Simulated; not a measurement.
# S4Sb2Tl2, ωPBEh: a self-consistent calculation at fixed positions

Program: an electronic-structure code (development build), plane waves with its own PAW datasets. The cell is a known structure type with other elements put in, at an estimated volume. It was generated, and needn't be a real material.

## Input

Lengths are in Å, energies in eV and positions fractional. Keys for the starting density, mixing and convergence are left out.

```yaml
crystal:
  lattice:
    - [4.079564, 0.0, 0.0]
    - [0.0, 4.391875, 0.0]
    - [0.0, 0.0, 11.711667]
  atoms:
    - { symbol: S, position: [0.0, 0.5, 0.272] }
    - { symbol: S, position: [0.5, 0.5, 0.772] }
    - { symbol: S, position: [0.0, 0.5, 0.728] }
    - { symbol: S, position: [0.5, 0.5, 0.228] }
    - { symbol: Sb, position: [0.0, 0.0, 0.0] }
    - { symbol: Sb, position: [0.5, 0.0, 0.5] }
    - { symbol: Tl, position: [0.5, 0.5, 0.0] }
    - { symbol: Tl, position: [0.0, 0.5, 0.5] }
kpoints:
  mp_grid: { grid: [3, 3, 1], shift: [0, 0, 0] }
magnetization:
  spin_polarized: false
scf:
  occupations: { method: fermi_dirac }
hamiltonian:
  pseudopotentials: { kind: paw }
  xc: wpbeh
basis:
  ecutwfc: 420
```

## Result

The hybrid ran on the mesh above. Its free energy and density were then corrected to a 5×4×2 mesh, by adding the change that a PBE run showed between the two meshes.

- Free energy: -39449.8104 eV per cell, -4931.2263 eV per atom (its zero depends on the PAW datasets)
- Valence electrons: 80
- k-points at the start of the run: 4
- Spin: not polarised

Electrons near each atom are the smooth valence density's integral over a sphere (radii in Å: S 1.32, Sb 1.40, Tl 1.40). The spheres may overlap, only waves up to 11 Å⁻¹ are summed, and the values aren't ionic charges.

| Atom | Electrons |
|---|---|
| S 1 | 5.51 |
| S 2 | 5.51 |
| S 3 | 5.51 |
| S 4 | 5.51 |
| Sb 5 | 12.95 |
| Sb 6 | 12.95 |
| Tl 7 | 11.33 |
| Tl 8 | 11.33 |

Long-wave Fourier components of the smooth valence density, as its integral over the cell times exp(-iG·r), in electrons:

| h k l | d, Å | Re | Im |
|---|---|---|---|
| 0 0 2 | 5.856 | 28.3 | 0.00 |
| 0 1 0 | 4.392 | -12.2 | 0.00 |
| 1 0 1 | 3.853 | 1.86 | 0.00 |
| 1 0 -1 | 3.853 | 1.86 | 0.00 |
| 0 1 2 | 3.514 | 16.0 | 0.00 |
| 0 1 -2 | 3.514 | 16.0 | 0.00 |
| 0 0 4 | 2.928 | 39.2 | 0.00 |
| 1 1 1 | 2.896 | 31.6 | 0.00 |
| 1 1 -1 | 2.896 | 31.6 | 0.00 |
| 1 -1 1 | 2.896 | 31.6 | 0.00 |
| 1 -1 -1 | 2.896 | 31.6 | 0.00 |
| 1 0 3 | 2.821 | 7.75 | 0.00 |
| 1 0 -3 | 2.821 | 7.75 | 0.00 |
| 0 1 4 | 2.436 | -1.25 | 0.00 |

This state isn't known to be the ground state.
